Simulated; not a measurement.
# SrCoO3, a composed functional +U: a self-consistent calculation at fixed positions

Program: an electronic-structure code (development build), plane waves with its own PAW datasets. The cell is a known structure type with other elements put in, at an estimated volume. It was generated, and needn't be a real material.

## Input

Lengths are in Å, energies in eV and positions fractional. Keys for the starting density, mixing and convergence are left out.

```yaml
crystal:
  lattice:
    - [3.85079091, 0.0, 0.0]
    - [0.0, 3.85079091, 0.0]
    - [0.0, 0.0, 3.85079091]
  atoms:
    - { symbol: Sr, position: [0.0, 0.0, 0.0] }
    - { symbol: Co, position: [0.5, 0.5, 0.5] }
    - { symbol: O, position: [0.5, 0.0, 0.5] }
    - { symbol: O, position: [0.0, 0.5, 0.5] }
    - { symbol: O, position: [0.5, 0.5, 0.0] }
kpoints:
  mp_grid: { grid: [5, 5, 5], shift: [0.0, 0.0, 0.0] }
magnetization:
  spin_polarized: false
scf:
  occupations: { method: fermi_dirac }
  lower_state_search: "off"
hamiltonian:
  pseudopotentials: { kind: paw }
  xc: { exchange: rpw86, correlation: none }
  hubbard: { projectors: atomic, sites: [{ species: Co, l: d, u_eff: 1.69 }] }
basis:
  ecutwfc: 420
```

## Result

- Free energy: -10344.8043 eV per cell, -2068.9609 eV per atom (its zero depends on the PAW datasets)
- Energy extrapolated to zero smearing: -10344.6789 eV per cell
- Valence electrons: 45
- k-points at the start of the run: 10
- Spin: not polarised

Electrons near each atom are the smooth valence density's integral over a sphere (radii in Å: Sr 1.40, Co 1.39, O 0.95). The spheres may overlap, only waves up to 11 Å⁻¹ are summed, and the values aren't ionic charges.

| Atom | Electrons |
|---|---|
| Sr 1 | 8.00 |
| Co 2 | 17.57 |
| O 3 | 5.66 |
| O 4 | 5.66 |
| O 5 | 5.66 |

Eigenvalues of the Hubbard occupation matrices (for one spin):

- Co 2 3d: 0.54 0.54 0.93 0.93 0.93

Long-wave Fourier components of the smooth valence density, as its integral over the cell times exp(-iG·r), in electrons:

| h k l | d, Å | Re | Im |
|---|---|---|---|
| 0 0 1 | 3.851 | -12.8 | 0.00 |
| 0 1 0 | 3.851 | -12.8 | 0.00 |
| 1 0 0 | 3.851 | -12.8 | 0.00 |
| 0 1 1 | 2.723 | 11.6 | 0.00 |
| 0 1 -1 | 2.723 | 11.6 | 0.00 |
| 1 0 1 | 2.723 | 11.6 | 0.00 |
| 1 0 -1 | 2.723 | 11.6 | 0.00 |
| 1 1 0 | 2.723 | 11.6 | 0.00 |
| 1 -1 0 | 2.723 | 11.6 | 0.00 |
| 1 1 1 | 2.223 | 2.96 | 0.00 |
| 1 1 -1 | 2.223 | 2.96 | 0.00 |
| 1 -1 1 | 2.223 | 2.96 | 0.00 |
| 1 -1 -1 | 2.223 | 2.96 | 0.00 |
| 0 0 2 | 1.925 | 19.8 | 0.00 |

This state isn't known to be the ground state.
